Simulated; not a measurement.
# Dy2F6, r2SCAN +U: a self-consistent calculation at fixed positions

Program: an electronic-structure code (development build), plane waves with its own PAW datasets. The cell is a known structure type with other elements put in, at an estimated volume. It was generated, and needn't be a real material.

## Input

Lengths are in Å, energies in eV and positions fractional. Keys for the starting density, mixing and convergence are left out.

```yaml
crystal:
  lattice:
    - [4.20657068, 0.0, 0.0]
    - [0.06239866, 8.41291141, 0.0]
    - [0.03119933, 0.03096837, 4.20634072]
  atoms:
    - { symbol: Dy, position: [0.0, 0.0, 0.0] }
    - { symbol: Dy, position: [0.0, 0.5, 0.0] }
    - { symbol: F, position: [0.5, 0.1375, 0.725] }
    - { symbol: F, position: [0.5, 0.6375, 0.725] }
    - { symbol: F, position: [0.725, 0.25, 0.275] }
    - { symbol: F, position: [0.725, 0.75, 0.275] }
    - { symbol: F, position: [0.275, 0.3625, 0.5] }
    - { symbol: F, position: [0.275, 0.8625, 0.5] }
kpoints:
  mp_grid: { grid: [4, 2, 4], shift: [0.5, 0.5, 0.5] }
magnetization:
  spin_polarized: true
scf:
  occupations: { method: fermi_dirac }
hamiltonian:
  pseudopotentials: { kind: paw }
  xc: r2scan
  hubbard:
    projectors: all-electron-ortho-atomic
    sites: [{ species: Dy, l: f, u_eff: 4.61 }]
basis:
  ecutwfc: 500
```

## Result

- Free energy: -26099.7889 eV per cell, -3262.4736 eV per atom (its zero depends on the PAW datasets)
- Energy extrapolated to zero smearing: -26099.7883 eV per cell
- Valence electrons: 82
- k-points at the start of the run: 16 (the crystal's symmetry wasn't imposed)
- Spin: collinear
- Total spin moment of the cell: about 10.0 μB

Electrons near each atom are the smooth valence density's integral over a sphere (radii in Å: Dy 1.40, F 0.96). The spheres may overlap, only waves up to 11 Å⁻¹ are summed, and the values aren't ionic charges. The spin moments are the program's own, from other spheres that don't overlap.

| Atom | Electrons | Spin moment, μB |
|---|---|---|
| Dy 1 | 17.20 | 5.00 |
| Dy 2 | 17.20 | 5.00 |
| F 3 | 6.64 | -0.02 |
| F 4 | 6.64 | -0.02 |
| F 5 | 6.64 | -0.02 |
| F 6 | 6.64 | -0.02 |
| F 7 | 6.64 | -0.02 |
| F 8 | 6.64 | -0.02 |

Long-wave Fourier components of the smooth valence density, as the integral over the cell of the density times exp(-iG·r), in electrons:

| h k l | d, Å | Re | Im |
|---|---|---|---|
| 0 2 0 | 4.206 | 13.1 | 0.00 |
| 1 0 0 | 4.206 | 13.0 | 0.00 |
| 0 0 1 | 4.206 | 13.0 | 0.00 |
| 1 2 0 | 2.985 | 39.2 | 0.00 |
| 0 2 1 | 2.985 | 39.2 | 0.00 |
| 1 0 1 | 2.985 | 39.2 | 0.00 |
| 0 2 -1 | 2.963 | 17.4 | -18.7 |
| 1 -2 0 | 2.963 | 17.4 | -18.7 |
| 1 0 -1 | 2.963 | 17.4 | 18.7 |
| 1 2 1 | 2.447 | -7.47 | 0.00 |
| 1 -2 1 | 2.423 | 29.9 | 0.00 |
| 1 2 -1 | 2.423 | 29.9 | 0.00 |
| 1 -2 -1 | 2.423 | 29.9 | 0.00 |
| 0 4 0 | 2.103 | 10.7 | 0.00 |

This state isn't known to be the ground state. An open f shell has many self-consistent states, and a run often ends in a higher one.
